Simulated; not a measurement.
# LuS, PBE0: a self-consistent calculation at fixed positions

Program: an electronic-structure code (development build), plane waves with its own PAW datasets. The cell is a known structure type with other elements put in, at an estimated volume. It was generated, and needn't be a real material.

## Input

Lengths are in Å, energies in eV and positions fractional. Keys for the starting density, mixing and convergence are left out.

```yaml
crystal:
  lattice:
    - [0.0, 2.722082, 2.722082]
    - [2.722082, 0.0, 2.722082]
    - [2.722082, 2.722082, 0.0]
  atoms:
    - { symbol: Lu, position: [0.0, 0.0, 0.0] }
    - { symbol: S, position: [0.5, 0.5, 0.5] }
kpoints:
  mp_grid: { grid: [3, 3, 3], shift: [0, 0, 0] }
magnetization:
  spin_polarized: false
scf:
  occupations: { method: fermi_dirac }
hamiltonian:
  pseudopotentials: { kind: paw }
  xc: pbe0
basis:
  ecutwfc: 420
```

## Result

The hybrid ran on the mesh above. Its free energy and density were then corrected to a 6×6×6 mesh, by adding the change that a PBE run showed between the two meshes.

- Free energy: -15636.4973 eV per cell, -7818.2487 eV per atom (its zero depends on the PAW datasets)
- Valence electrons: 31
- k-points at the start of the run: 4
- Spin: not polarised

Electrons near each atom are the smooth valence density's integral over a sphere (radii in Å: Lu 1.40, S 1.32). The spheres may overlap, only waves up to 11 Å⁻¹ are summed, and the values aren't ionic charges.

| Atom | Electrons |
|---|---|
| Lu 1 | 22.92 |
| S 2 | 5.57 |

Long-wave Fourier components of the smooth valence density, as its integral over the cell times exp(-iG·r), in electrons:

| h k l | d, Å | Re | Im |
|---|---|---|---|
| 0 0 1 | 3.143 | 14.8 | 0.00 |
| 0 1 0 | 3.143 | 14.8 | 0.00 |
| 1 0 0 | 3.143 | 14.8 | 0.00 |
| 1 1 1 | 3.143 | 14.8 | 0.00 |
| 0 1 1 | 2.722 | 18.4 | 0.00 |
| 1 0 1 | 2.722 | 18.4 | 0.00 |
| 1 1 0 | 2.722 | 18.4 | 0.00 |
| 0 1 -1 | 1.925 | 12.7 | 0.00 |
| 1 0 -1 | 1.925 | 12.7 | 0.00 |
| 1 1 2 | 1.925 | 12.7 | 0.00 |
| 1 2 1 | 1.925 | 12.7 | 0.00 |
| 1 -1 0 | 1.925 | 12.7 | 0.00 |
| 2 1 1 | 1.925 | 12.7 | 0.00 |
| 0 1 2 | 1.641 | 9.77 | 0.00 |

This state isn't known to be the ground state.
